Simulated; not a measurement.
# NiF6Pt, PBE: a self-consistent calculation at fixed positions

Program: an electronic-structure code (development build), plane waves with its own PAW datasets. The cell is a slab in vacuum. It was generated, and needn't be a real material.

## Input

Lengths are in Å, energies in eV and positions fractional. Keys for the starting density, mixing and convergence are left out.

```yaml
crystal:
  lattice:
    - [5.437938, 0.0, 0.0]
    - [2.154575, 4.277893, 0.0]
    - [0.0, 0.0, 13.802951]
  atoms:
    - { symbol: Ni, position: [0.692714, 0.794665, 0.2407] }
    - { symbol: F, position: [0.893017, 0.517928, 0.125594] }
    - { symbol: F, position: [0.922235, 0.981915, 0.211449] }
    - { symbol: F, position: [0.760004, 0.154008, 0.016359] }
    - { symbol: F, position: [0.316263, 0.653894, 0.047524] }
    - { symbol: F, position: [0.510636, 0.567283, 0.279939] }
    - { symbol: F, position: [0.372724, 0.103458, 0.171998] }
    - { symbol: Pt, position: [0.063827, 0.143818, 0.076559] }
kpoints:
  mp_grid: { grid: [4, 4, 1], shift: [0.0, 0.5, 0.0] }
magnetization:
  spin_polarized: false
scf:
  occupations: { method: fermi_dirac }
  lower_state_search: "off"
hamiltonian:
  pseudopotentials: { kind: paw }
  xc: pbe
basis:
  ecutwfc: 420
```

## Result

- Free energy: -23203.2733 eV per cell, -2900.4092 eV per atom (its zero depends on the PAW datasets)
- Energy extrapolated to zero smearing: -23203.0648 eV per cell
- Valence electrons: 78
- k-points at the start of the run: 8
- Spin: not polarised

Electrons near each atom are the smooth valence density's integral over a sphere (radii in Å: Ni 1.38, F 0.96, Pt 1.40). The spheres may overlap, only waves up to 11 Å⁻¹ are summed, and the values aren't ionic charges.

| Atom | Electrons |
|---|---|
| Ni 1 | 17.60 |
| F 2 | 6.83 |
| F 3 | 6.62 |
| F 4 | 6.68 |
| F 5 | 6.55 |
| F 6 | 6.60 |
| F 7 | 6.65 |
| Pt 8 | 17.40 |

Long-wave Fourier components of the smooth valence density, as its integral over the cell times exp(-iG·r), in electrons:

| h k l | d, Å | Re | Im |
|---|---|---|---|
| 0 0 1 | 13.803 | 38.5 | -52.9 |
| 0 0 2 | 6.902 | -11.3 | -33.0 |
| 1 0 0 | 4.857 | 5.02 | 12.3 |
| 0 0 3 | 4.601 | -2.58 | 0.94 |
| 1 0 1 | 4.581 | 25.7 | -0.49 |
| 1 0 -1 | 4.581 | -0.02 | -3.46 |
| 1 1 0 | 4.314 | -0.59 | -13.5 |
| 0 1 0 | 4.278 | 11.7 | 4.27 |
| 1 1 1 | 4.117 | -2.10 | 1.20 |
| 1 1 -1 | 4.117 | 15.9 | -17.9 |
| 0 1 1 | 4.086 | 19.0 | -17.6 |
| 0 1 -1 | 4.086 | -2.83 | -2.36 |
| 1 0 2 | 3.972 | 10.5 | -29.7 |
| 1 0 -2 | 3.972 | 16.6 | -2.05 |

This state isn't known to be the ground state.
